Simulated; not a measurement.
# Ru2Te3Se, ωPBEh: a self-consistent calculation at fixed positions

Program: an electronic-structure code (development build), plane waves with its own PAW datasets. The cell is a crystal's, with a point defect. It was generated, and needn't be a real material.

## Input

Lengths are in Å, energies in eV and positions fractional. Keys for the starting density, mixing and convergence are left out.

```yaml
crystal:
  lattice:
    - [5.33222, -0.029313, -0.017795]
    - [-0.035477, 6.328451, 0.026546]
    - [-0.013492, 0.016629, 4.049956]
  atoms:
    - { symbol: Ru, position: [0.989445, 0.023391, 0.980748] }
    - { symbol: Ru, position: [0.499991, 0.48374, 0.48801] }
    - { symbol: Te, position: [0.221722, 0.364809, 0.028526] }
    - { symbol: Te, position: [0.790918, 0.638415, 0.991595] }
    - { symbol: Se, position: [0.723205, 0.122257, 0.506507] }
    - { symbol: Te, position: [0.26751, 0.854068, 0.514462] }
kpoints:
  mp_grid: { grid: [2, 2, 3], shift: [0, 0, 0] }
magnetization:
  spin_polarized: false
scf:
  occupations: { method: fermi_dirac, width: 0.0711 }
hamiltonian:
  pseudopotentials: { kind: paw }
  xc: wpbeh
total_charge: -1
basis:
  ecutwfc: 420
```

## Result

The hybrid ran on the mesh above. Its free energy and density were then corrected to a 4×3×5 mesh, by adding the change that a PBE run showed between the two meshes.

- Free energy: -38157.9174 eV per cell, -6359.6529 eV per atom (its zero depends on the PAW datasets)
- Valence electrons: 97
- k-points at the start of the run: 8
- Spin: not polarised

Electrons near each atom are the smooth valence density's integral over a sphere (radii in Å: Ru 1.40, Te 1.40, Se 1.40). The spheres may overlap, only waves up to 11 Å⁻¹ are summed, and the values aren't ionic charges.

| Atom | Electrons |
|---|---|
| Ru 1 | 15.42 |
| Ru 2 | 15.38 |
| Te 3 | 14.36 |
| Te 4 | 14.25 |
| Se 5 | 15.13 |
| Te 6 | 14.22 |

Long-wave Fourier components of the smooth valence density, as its integral over the cell times exp(-iG·r), in electrons:

| h k l | d, Å | Re | Im |
|---|---|---|---|
| 0 1 0 | 6.328 | 0.68 | -2.39 |
| 1 0 0 | 5.332 | 1.85 | 1.32 |
| 1 -1 0 | 4.100 | 17.6 | 2.42 |
| 1 1 0 | 4.055 | 19.1 | 3.70 |
| 0 0 1 | 4.050 | -1.39 | 0.67 |
| 0 1 1 | 3.424 | -8.89 | 3.60 |
| 0 1 -1 | 3.398 | -4.71 | -4.16 |
| 1 0 -1 | 3.235 | 29.8 | -2.37 |
| 1 0 1 | 3.215 | 25.9 | 1.03 |
| 0 2 0 | 3.164 | 14.7 | -2.59 |
| 1 -1 -1 | 2.896 | 25.3 | 2.23 |
| 1 -1 1 | 2.866 | 28.1 | -0.53 |
| 1 1 1 | 2.866 | -26.6 | -1.34 |
| 1 1 -1 | 2.865 | -29.4 | -5.69 |

This state isn't known to be the ground state.
